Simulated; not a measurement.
# Ho7P7, a composed functional: a self-consistent calculation at fixed positions

Program: an electronic-structure code (development build), plane waves with its own PAW datasets. The cell is a slab in vacuum. It was generated, and needn't be a real material.

## Input

Lengths are in Å, energies in eV and positions fractional. Keys for the starting density, mixing and convergence are left out.

```yaml
crystal:
  lattice:
    - [3.979874, 0.0, 0.0]
    - [-2.018125, -3.52881, 0.0]
    - [0.0, 0.0, 38.96628]
  atoms:
    - { symbol: Ho, position: [0.778178, 0.235939, 0.061454] }
    - { symbol: Ho, position: [0.410476, 0.568372, 0.147807] }
    - { symbol: Ho, position: [0.10482, 0.923964, 0.231575] }
    - { symbol: Ho, position: [0.816955, 0.249266, 0.321833] }
    - { symbol: Ho, position: [0.493675, 0.682067, 0.406014] }
    - { symbol: Ho, position: [0.165482, 0.986393, 0.488522] }
    - { symbol: Ho, position: [0.811762, 0.262205, 0.568587] }
    - { symbol: P, position: [0.379301, 0.564435, 0.024023] }
    - { symbol: P, position: [0.121301, 0.928665, 0.10638] }
    - { symbol: P, position: [0.784423, 0.297905, 0.191861] }
    - { symbol: P, position: [0.471905, 0.641043, 0.267195] }
    - { symbol: P, position: [0.108538, 0.89498, 0.364016] }
    - { symbol: P, position: [0.858331, 0.323108, 0.44013] }
    - { symbol: P, position: [0.479166, 0.604425, 0.524397] }
kpoints:
  mp_grid: { grid: [5, 5, 1], shift: [0.0, 0.5, 0.0] }
magnetization:
  spin_polarized: false
scf:
  occupations: { method: fermi_dirac }
  lower_state_search: "off"
hamiltonian:
  pseudopotentials: { kind: paw }
  xc: { exchange: { b88: 0.78, rpw86: 0.22 }, correlation: pbe }
basis:
  ecutwfc: 420
```

## Result

- Free energy: -84834.8196 eV per cell, -6059.6300 eV per atom (its zero depends on the PAW datasets)
- Energy extrapolated to zero smearing: -84832.5274 eV per cell
- Valence electrons: 182
- k-points at the start of the run: 13
- Spin: not polarised

Electrons near each atom are the smooth valence density's integral over a sphere (radii in Å: Ho 1.40, P 1.39). The spheres may overlap, only waves up to 11 Å⁻¹ are summed, and the values aren't ionic charges.

| Atom | Electrons |
|---|---|
| Ho 1 | 18.98 |
| Ho 2 | 18.92 |
| Ho 3 | 19.05 |
| Ho 4 | 18.85 |
| Ho 5 | 19.08 |
| Ho 6 | 18.97 |
| Ho 7 | 18.90 |
| P 8 | 4.24 |
| P 9 | 4.50 |
| P 10 | 4.55 |
| P 11 | 4.52 |
| P 12 | 4.59 |
| P 13 | 4.61 |
| P 14 | 4.66 |

Long-wave Fourier components of the smooth valence density, as its integral over the cell times exp(-iG·r), in electrons:

| h k l | d, Å | Re | Im |
|---|---|---|---|
| 0 0 1 | 38.966 | -34.8 | -86.9 |
| 0 0 2 | 19.483 | 22.8 | -18.0 |
| 0 0 3 | 12.989 | -22.2 | -11.5 |
| 0 0 4 | 9.742 | 2.98 | -20.8 |
| 0 0 5 | 7.793 | -0.11 | 1.05 |
| 0 0 6 | 6.494 | -11.5 | -19.9 |
| 0 0 7 | 5.567 | -0.09 | -5.42 |
| 0 0 8 | 4.871 | -14.1 | -1.14 |
| 0 0 9 | 4.330 | -3.75 | -14.8 |
| 0 0 10 | 3.897 | -10.8 | -4.81 |
| 0 0 11 | 3.542 | -62.3 | 2.63 |
| 0 1 0 | 3.529 | 5.25 | -14.3 |
| 0 1 1 | 3.514 | -5.59 | -2.71 |
| 0 1 -1 | 3.514 | -20.1 | -0.38 |

This state isn't known to be the ground state.
